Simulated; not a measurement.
# Sc2B2O7, LDA: a self-consistent calculation at fixed positions

Program: an electronic-structure code (development build), plane waves with its own PAW datasets. The cell is a known structure type with other elements put in, at an estimated volume, with no exact symmetry. It was generated, and needn't be a real material.

## Input

Lengths are in Å, energies in eV and positions fractional. Keys for the starting density, mixing and convergence are left out.

```yaml
crystal:
  lattice:
    - [3.13696685, 4.04609885, 0.17414751]
    - [3.14358445, -4.05115738, -0.11948529]
    - [0.99240812, -0.15880565, -4.34663698]
  atoms:
    - { symbol: Sc, position: [0.313693, 0.707676, 0.459642] }
    - { symbol: Sc, position: [0.690249, 0.300324, 0.511535] }
    - { symbol: B, position: [0.208391, 0.216307, 0.092223] }
    - { symbol: B, position: [0.789166, 0.777316, 0.933094] }
    - { symbol: O, position: [0.982681, 0.042024, 0.944122] }
    - { symbol: O, position: [0.413146, 0.407505, 0.757788] }
    - { symbol: O, position: [0.607124, 0.586938, 0.200548] }
    - { symbol: O, position: [0.387019, 0.118413, 0.277836] }
    - { symbol: O, position: [0.900144, 0.617238, 0.719897] }
    - { symbol: O, position: [0.595661, 0.890824, 0.727302] }
    - { symbol: O, position: [0.088661, 0.372795, 0.277916] }
kpoints:
  mp_grid: { grid: [4, 4, 4], shift: [0.5, 0.0, 0.0] }
magnetization:
  spin_polarized: false
scf:
  occupations: { method: fermi_dirac, width: 0.043 }
  lower_state_search: "off"
hamiltonian:
  pseudopotentials: { kind: paw }
  xc: lda
basis:
  ecutwfc: 420
```

## Result

- Free energy: -8373.3482 eV per cell, -761.2135 eV per atom (its zero depends on the PAW datasets)
- Energy extrapolated to zero smearing: -8373.3131 eV per cell
- Valence electrons: 70
- k-points at the start of the run: 32
- Spin: not polarised

Electrons near each atom are the smooth valence density's integral over a sphere (radii in Å: Sc 1.40, B 1.15, O 0.95). The spheres may overlap, only waves up to 11 Å⁻¹ are summed, and the values aren't ionic charges.

| Atom | Electrons |
|---|---|
| Sc 1 | 10.08 |
| Sc 2 | 10.36 |
| B 3 | 4.52 |
| B 4 | 4.56 |
| O 5 | 5.77 |
| O 6 | 5.63 |
| O 7 | 5.80 |
| O 8 | 5.86 |
| O 9 | 5.67 |
| O 10 | 5.72 |
| O 11 | 5.76 |

Long-wave Fourier components of the smooth valence density, as its integral over the cell times exp(-iG·r), in electrons:

| h k l | d, Å | Re | Im |
|---|---|---|---|
| 1 0 0 | 4.920 | -8.53 | 1.13 |
| 0 1 0 | 4.853 | -7.65 | -1.97 |
| 0 0 1 | 4.346 | -9.44 | 0.37 |
| 1 -1 0 | 4.041 | 2.17 | 0.67 |
| 0 1 1 | 3.647 | 0.93 | 1.65 |
| 1 0 1 | 3.486 | -0.56 | 2.32 |
| 1 -1 -1 | 3.072 | 17.6 | 0.15 |
| 1 0 -1 | 3.069 | 16.6 | 0.15 |
| 1 1 0 | 3.067 | 0.57 | -2.30 |
| 0 1 -1 | 2.941 | 12.5 | -1.82 |
| 1 -1 1 | 2.858 | 17.2 | 3.31 |
| 1 1 1 | 2.805 | -14.9 | -0.21 |
| 2 -1 0 | 2.479 | 6.70 | 2.42 |
| 2 0 0 | 2.460 | 2.38 | 1.07 |

This state isn't known to be the ground state.
